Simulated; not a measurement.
# Ce3Sb, r2SCAN: a self-consistent calculation at fixed positions

Program: an electronic-structure code (development build), plane waves with its own PAW datasets. The cell is a known structure type with other elements put in, then strained and with its atoms displaced. It was generated, and needn't be a real material.

## Input

Lengths are in Å, energies in eV and positions fractional. Keys for the starting density, mixing and convergence are left out.

```yaml
crystal:
  lattice:
    - [4.997024, -0.010151, 0.005484]
    - [-0.010151, 4.970145, -0.00248]
    - [0.005484, -0.00248, 4.923988]
  atoms:
    - { symbol: Ce, position: [0.043359, 0.55363, 0.551897] }
    - { symbol: Ce, position: [0.534463, 0.045379, 0.585007] }
    - { symbol: Ce, position: [0.470604, 0.51336, 0.055662] }
    - { symbol: Sb, position: [0.021521, 0.97467, 0.038542] }
kpoints:
  mp_grid: { grid: [4, 4, 4], shift: [0.0, 0.5, 0.0] }
magnetization:
  spin_polarized: false
scf:
  occupations: { method: gaussian, width: 0.0442 }
  lower_state_search: standard
hamiltonian:
  pseudopotentials: { kind: paw }
  xc: r2scan
basis:
  ecutwfc: 500
```

## Result

- Free energy: -26269.8103 eV per cell, -6567.4526 eV per atom (its zero depends on the PAW datasets)
- Energy extrapolated to zero smearing: -26269.8003 eV per cell
- Valence electrons: 51
- k-points at the start of the run: 32
- Spin: not polarised

Electrons near each atom are the smooth valence density's integral over a sphere (radii in Å: Ce 1.40, Sb 1.40). The spheres may overlap, only waves up to 11 Å⁻¹ are summed, and the values aren't ionic charges.

| Atom | Electrons |
|---|---|
| Ce 1 | 9.43 |
| Ce 2 | 9.40 |
| Ce 3 | 9.43 |
| Sb 4 | 13.18 |

Long-wave Fourier components of the smooth valence density, as its integral over the cell times exp(-iG·r), in electrons:

| h k l | d, Å | Re | Im |
|---|---|---|---|
| 1 0 0 | 4.997 | 3.79 | -3.65 |
| 0 1 0 | 4.970 | 3.88 | 3.06 |
| 0 0 1 | 4.924 | 4.63 | 1.12 |
| 1 -1 0 | 3.531 | 3.78 | -2.12 |
| 1 1 0 | 3.517 | 6.15 | 6.93 |
| 1 0 1 | 3.511 | 3.20 | -3.51 |
| 1 0 -1 | 3.503 | 4.90 | -0.32 |
| 0 1 -1 | 3.500 | 4.00 | 0.94 |
| 0 1 1 | 3.496 | 5.52 | 2.15 |
| 1 -1 1 | 2.873 | 19.2 | -7.63 |
| 1 -1 -1 | 2.866 | 19.1 | 5.89 |
| 1 1 1 | 2.863 | 16.9 | -9.76 |
| 1 1 -1 | 2.861 | 20.0 | 3.02 |
| 2 0 0 | 2.498 | 15.5 | -3.67 |

This state isn't known to be the ground state.
